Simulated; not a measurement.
# Sr4H8, a composed functional: a self-consistent calculation at fixed positions

Program: an electronic-structure code (development build), plane waves with its own PAW datasets. The cell is strained, with displaced atoms. It was generated, and needn't be a real material.

## Input

Lengths are in Å, energies in eV and positions fractional. Keys for the starting density, mixing and convergence are left out.

```yaml
crystal:
  lattice:
    - [6.534466, -0.000794, 0.001171]
    - [-0.000916, 7.539713, 0.002606]
    - [0.000713, 0.001375, 3.980958]
  atoms:
    - { symbol: Sr, position: [0.009898, 0.118117, 0.243814] }
    - { symbol: Sr, position: [0.990554, 0.889673, 0.734465] }
    - { symbol: Sr, position: [0.505776, 0.382479, 0.241908] }
    - { symbol: Sr, position: [0.492118, 0.609896, 0.75886] }
    - { symbol: H, position: [0.003251, 0.431894, 0.250587] }
    - { symbol: H, position: [0.999843, 0.574795, 0.756822] }
    - { symbol: H, position: [0.513604, 0.067727, 0.271617] }
    - { symbol: H, position: [0.487179, 0.924689, 0.74313] }
    - { symbol: H, position: [0.246381, 0.742479, 0.235765] }
    - { symbol: H, position: [0.765863, 0.255252, 0.772569] }
    - { symbol: H, position: [0.738892, 0.752259, 0.250989] }
    - { symbol: H, position: [0.250552, 0.230955, 0.755454] }
kpoints:
  mp_grid: { grid: [3, 3, 5], shift: [0.0, 0.0, 0.0] }
magnetization:
  spin_polarized: false
scf:
  occupations: { method: methfessel_paxton, width: 0.0513 }
  lower_state_search: "off"
hamiltonian:
  pseudopotentials: { kind: paw }
  xc: { exchange: { pbe: 0.84, slater: 0.16 }, correlation: lda }
basis:
  ecutwfc: 420
```

## Result

- Free energy: -14380.1697 eV per cell, -1198.3475 eV per atom (its zero depends on the PAW datasets)
- Energy extrapolated to zero smearing: -14380.1694 eV per cell
- Valence electrons: 48
- k-points at the start of the run: 23
- Spin: not polarised

Electrons near each atom are the smooth valence density's integral over a sphere (radii in Å: Sr 1.40, H 0.66). The spheres may overlap, only waves up to 11 Å⁻¹ are summed, and the values aren't ionic charges.

| Atom | Electrons |
|---|---|
| Sr 1 | 8.21 |
| Sr 2 | 8.19 |
| Sr 3 | 8.20 |
| Sr 4 | 8.21 |
| H 5 | 0.57 |
| H 6 | 0.58 |
| H 7 | 0.57 |
| H 8 | 0.57 |
| H 9 | 0.60 |
| H 10 | 0.60 |
| H 11 | 0.60 |
| H 12 | 0.60 |

Long-wave Fourier components of the smooth valence density, as the integral over the cell of the density times exp(-iG·r), in electrons:

| h k l | d, Å | Re | Im |
|---|---|---|---|
| 0 1 0 | 7.540 | 0.02 | -0.52 |
| 1 0 0 | 6.535 | 0.05 | -0.15 |
| 1 -1 0 | 4.939 | 17.6 | 0.18 |
| 1 1 0 | 4.937 | 17.4 | -0.15 |
| 0 0 1 | 3.981 | 0.43 | -0.03 |
| 0 2 0 | 3.770 | 1.81 | -0.25 |
| 0 1 1 | 3.521 | -13.1 | -0.42 |
| 0 1 -1 | 3.519 | 11.3 | -0.60 |
| 1 0 1 | 3.400 | -0.74 | 0.06 |
| 1 0 -1 | 3.399 | -0.67 | -0.16 |
| 2 0 0 | 3.267 | 20.7 | 0.06 |
| 1 -2 0 | 3.266 | 1.14 | 0.21 |
| 1 2 0 | 3.265 | -1.34 | -0.26 |
| 1 1 1 | 3.100 | 0.05 | -0.12 |

This state isn't known to be the ground state.
